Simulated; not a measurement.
# Mn6Pt10, PBE: a self-consistent calculation at fixed positions

Program: an electronic-structure code (development build), plane waves with its own PAW datasets. The cell is a known structure type with other elements put in, then strained and with its atoms displaced. It was generated, and needn't be a real material.

## Input

Lengths are in Å, energies in eV and positions fractional. Keys for the starting density, mixing and convergence are left out.

```yaml
crystal:
  lattice:
    - [5.292299, -0.025757, -0.014584]
    - [-0.049946, 9.992831, 0.013495]
    - [-0.010844, 0.005174, 3.820157]
  atoms:
    - { symbol: Mn, position: [0.317875, 0.381336, 0.45773] }
    - { symbol: Mn, position: [0.707626, 0.602714, 0.444578] }
    - { symbol: Mn, position: [0.794445, 0.088555, 0.501912] }
    - { symbol: Mn, position: [0.207092, 0.898452, 0.547943] }
    - { symbol: Pt, position: [0.019566, 0.491917, 0.021929] }
    - { symbol: Pt, position: [0.489203, 0.007532, 0.02772] }
    - { symbol: Mn, position: [0.993748, 0.018185, 0.053874] }
    - { symbol: Mn, position: [0.530302, 0.503008, 0.983378] }
    - { symbol: Pt, position: [0.355052, 0.139635, 0.484506] }
    - { symbol: Pt, position: [0.679571, 0.850481, 0.485749] }
    - { symbol: Pt, position: [0.848275, 0.337046, 0.55523] }
    - { symbol: Pt, position: [0.140128, 0.647609, 0.429024] }
    - { symbol: Pt, position: [0.089852, 0.226026, 0.023436] }
    - { symbol: Pt, position: [0.903136, 0.760288, 0.059077] }
    - { symbol: Pt, position: [0.600918, 0.268582, 0.022614] }
    - { symbol: Pt, position: [0.377242, 0.735394, 0.997721] }
kpoints:
  mp_grid: { grid: [4, 2, 5], shift: [0.5, 0.0, 0.5] }
magnetization:
  spin_polarized: false
scf:
  occupations: { method: fermi_dirac }
  lower_state_search: "off"
hamiltonian:
  pseudopotentials: { kind: paw }
  xc: pbe
basis:
  ecutwfc: 420
```

## Result

- Free energy: -148609.4401 eV per cell, -9288.0900 eV per atom (its zero depends on the PAW datasets)
- Energy extrapolated to zero smearing: -148609.0335 eV per cell
- Valence electrons: 270
- k-points at the start of the run: 20
- Spin: not polarised

Electrons near each atom are the smooth valence density's integral over a sphere (radii in Å: Mn 1.40, Pt 1.40). The spheres may overlap, only waves up to 11 Å⁻¹ are summed, and the values aren't ionic charges.

| Atom | Electrons |
|---|---|
| Mn 1 | 15.01 |
| Mn 2 | 15.26 |
| Mn 3 | 15.37 |
| Mn 4 | 14.97 |
| Pt 5 | 17.58 |
| Pt 6 | 17.63 |
| Mn 7 | 15.56 |
| Mn 8 | 15.14 |
| Pt 9 | 17.84 |
| Pt 10 | 17.69 |
| Pt 11 | 17.71 |
| Pt 12 | 18.13 |
| Pt 13 | 17.79 |
| Pt 14 | 18.01 |
| Pt 15 | 17.72 |
| Pt 16 | 17.62 |

Long-wave Fourier components of the smooth valence density, as its integral over the cell times exp(-iG·r), in electrons:

| h k l | d, Å | Re | Im |
|---|---|---|---|
| 0 1 0 | 9.992 | 3.61 | -3.25 |
| 1 0 0 | 5.292 | 3.15 | 2.19 |
| 0 2 0 | 4.996 | -6.67 | -5.32 |
| 1 -1 0 | 4.696 | -6.26 | -4.63 |
| 1 1 0 | 4.658 | -4.80 | 1.39 |
| 0 0 1 | 3.820 | 3.99 | -22.2 |
| 1 -2 0 | 3.651 | 0.01 | 4.01 |
| 1 2 0 | 3.615 | -6.44 | -1.57 |
| 0 1 1 | 3.571 | 1.41 | 0.44 |
| 0 1 -1 | 3.565 | -11.3 | -3.57 |
| 0 3 0 | 3.331 | 6.56 | -5.47 |
| 1 0 -1 | 3.106 | 1.66 | 0.79 |
| 1 0 1 | 3.089 | 0.13 | -8.26 |
| 0 2 1 | 3.039 | -10.3 | -3.16 |

This state isn't known to be the ground state.
